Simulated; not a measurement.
# Na4Sr2Ge8, a composed functional: a self-consistent calculation at fixed positions

Program: an electronic-structure code (development build), plane waves with its own PAW datasets. The cell is a known structure type with other elements put in, at an estimated volume. It was generated, and needn't be a real material.

## Input

Lengths are in Å, energies in eV and positions fractional. Keys for the starting density, mixing and convergence are left out.

```yaml
crystal:
  lattice:
    - [0.0, 6.235822, 0.0]
    - [8.845937, -3.117911, 0.0]
    - [0.424999, 0.0, -6.178482]
  atoms:
    - { symbol: Na, position: [0.1994, 0.5962, 0.1999] }
    - { symbol: Na, position: [0.6032, 0.4038, 0.3001] }
    - { symbol: Na, position: [0.8006, 0.4038, 0.8001] }
    - { symbol: Na, position: [0.3968, 0.5962, 0.6999] }
    - { symbol: Sr, position: [0.7786, 0.0, 0.75] }
    - { symbol: Sr, position: [0.2214, 0.0, 0.25] }
    - { symbol: Ge, position: [0.21534, 0.8451, 0.77201] }
    - { symbol: Ge, position: [0.37024, 0.1549, 0.72799] }
    - { symbol: Ge, position: [0.78466, 0.1549, 0.22799] }
    - { symbol: Ge, position: [0.62976, 0.8451, 0.27201] }
    - { symbol: Ge, position: [0.82875, 0.69582, 0.01422] }
    - { symbol: Ge, position: [0.13293, 0.30418, 0.48578] }
    - { symbol: Ge, position: [0.17125, 0.30418, 0.98578] }
    - { symbol: Ge, position: [0.86707, 0.69582, 0.51422] }
kpoints:
  mp_grid: { grid: [3, 2, 3], shift: [0.0, 0.0, 0.0] }
magnetization:
  spin_polarized: false
scf:
  occupations: { method: fermi_dirac }
  lower_state_search: "off"
hamiltonian:
  pseudopotentials: { kind: paw }
  xc: { exchange: { slater: 0.58, pbe: 0.42 }, correlation: pbe }
basis:
  ecutwfc: 420
```

## Result

- Free energy: -46626.0329 eV per cell, -3330.4309 eV per atom (its zero depends on the PAW datasets)
- Energy extrapolated to zero smearing: -46626.0064 eV per cell
- Valence electrons: 168
- k-points at the start of the run: 10
- Spin: not polarised

Electrons near each atom are the smooth valence density's integral over a sphere (radii in Å: Na 1.40, Sr 1.40, Ge 1.40). The spheres may overlap, only waves up to 11 Å⁻¹ are summed, and the values aren't ionic charges.

| Atom | Electrons |
|---|---|
| Na 1 | 8.32 |
| Na 2 | 8.32 |
| Na 3 | 8.32 |
| Na 4 | 8.32 |
| Sr 5 | 8.00 |
| Sr 6 | 8.00 |
| Ge 7 | 12.76 |
| Ge 8 | 12.76 |
| Ge 9 | 12.76 |
| Ge 10 | 12.76 |
| Ge 11 | 12.74 |
| Ge 12 | 12.74 |
| Ge 13 | 12.74 |
| Ge 14 | 12.74 |

Long-wave Fourier components of the smooth valence density, as its integral over the cell times exp(-iG·r), in electrons:

| h k l | d, Å | Re | Im |
|---|---|---|---|
| 0 1 0 | 8.825 | 1.84 | 0.00 |
| 1 0 0 | 5.880 | 11.9 | 0.00 |
| 1 -1 0 | 5.880 | 11.9 | 0.00 |
| 0 2 0 | 4.412 | -28.9 | 0.00 |
| 1 0 1 | 4.309 | 24.7 | 0.00 |
| 1 -1 -1 | 4.309 | -24.7 | 0.00 |
| 1 1 0 | 4.279 | -23.4 | 0.00 |
| 1 -2 0 | 4.279 | -23.4 | 0.00 |
| 1 0 -1 | 4.212 | -17.6 | 0.00 |
| 1 -1 1 | 4.212 | 17.6 | 0.00 |
| 1 1 1 | 3.603 | 6.62 | 0.00 |
| 1 -2 -1 | 3.603 | -6.61 | 0.00 |
| 1 1 -1 | 3.438 | -4.72 | 0.00 |
| 1 -2 1 | 3.438 | 4.71 | 0.00 |

This state isn't known to be the ground state.
